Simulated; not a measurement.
# Y2As4Ag2, PBE: a self-consistent calculation at fixed positions

Program: an electronic-structure code (development build), plane waves with its own PAW datasets. The cell is a known structure type with other elements put in, then strained and with its atoms displaced. It was generated, and needn't be a real material.

## Input

Lengths are in Å, energies in eV and positions fractional. Keys for the starting density, mixing and convergence are left out.

```yaml
crystal:
  lattice:
    - [4.041937, -0.004915, -0.000422]
    - [-0.004915, 4.049656, -0.004472]
    - [-0.00107, -0.011346, 10.209279]
  atoms:
    - { symbol: "Y", position: [0.264357, 0.245527, 0.220862] }
    - { symbol: "Y", position: [0.714154, 0.77667, 0.773277] }
    - { symbol: As, position: [0.703984, 0.204083, 0.982226] }
    - { symbol: As, position: [0.227292, 0.73722, 0.014165] }
    - { symbol: As, position: [0.765179, 0.720051, 0.342328] }
    - { symbol: As, position: [0.28219, 0.228327, 0.668463] }
    - { symbol: Ag, position: [0.73233, 0.263913, 0.506698] }
    - { symbol: Ag, position: [0.24691, 0.781253, 0.525343] }
kpoints:
  mp_grid: { grid: [5, 5, 2], shift: [0.5, 0.5, 0.0] }
magnetization:
  spin_polarized: false
scf:
  occupations: { method: fermi_dirac }
  lower_state_search: "off"
hamiltonian:
  pseudopotentials: { kind: paw }
  xc: pbe
basis:
  ecutwfc: 420
```

## Result

- Free energy: -42307.7117 eV per cell, -5288.4640 eV per atom (its zero depends on the PAW datasets)
- Energy extrapolated to zero smearing: -42307.6650 eV per cell
- Valence electrons: 120
- k-points at the start of the run: 26
- Spin: not polarised

Electrons near each atom are the smooth valence density's integral over a sphere (radii in Å: Y 1.40, As 1.40, Ag 1.40). The spheres may overlap, only waves up to 11 Å⁻¹ are summed, and the values aren't ionic charges.

| Atom | Electrons |
|---|---|
| Y 1 | 8.81 |
| Y 2 | 8.91 |
| As 3 | 13.99 |
| As 4 | 13.97 |
| As 5 | 14.15 |
| As 6 | 14.41 |
| Ag 7 | 18.31 |
| Ag 8 | 18.34 |

Long-wave Fourier components of the smooth valence density, as its integral over the cell times exp(-iG·r), in electrons:

| h k l | d, Å | Re | Im |
|---|---|---|---|
| 0 0 1 | 10.209 | -19.2 | 4.56 |
| 0 0 2 | 5.105 | 29.6 | -5.66 |
| 0 1 0 | 4.050 | 4.81 | 0.06 |
| 1 0 0 | 4.042 | -6.53 | -0.39 |
| 0 1 -1 | 3.767 | -5.78 | -4.96 |
| 0 1 1 | 3.761 | 8.59 | 4.93 |
| 1 0 -1 | 3.758 | -6.23 | 2.86 |
| 1 0 1 | 3.758 | 6.07 | -5.84 |
| 0 0 3 | 3.403 | 10.8 | 6.20 |
| 0 1 -2 | 3.176 | 17.2 | 3.54 |
| 1 0 -2 | 3.169 | 28.6 | -0.41 |
| 0 1 2 | 3.169 | -12.4 | -1.80 |
| 1 0 2 | 3.168 | -29.1 | 2.94 |
| 1 -1 0 | 2.864 | -15.4 | -10.3 |

This state isn't known to be the ground state.
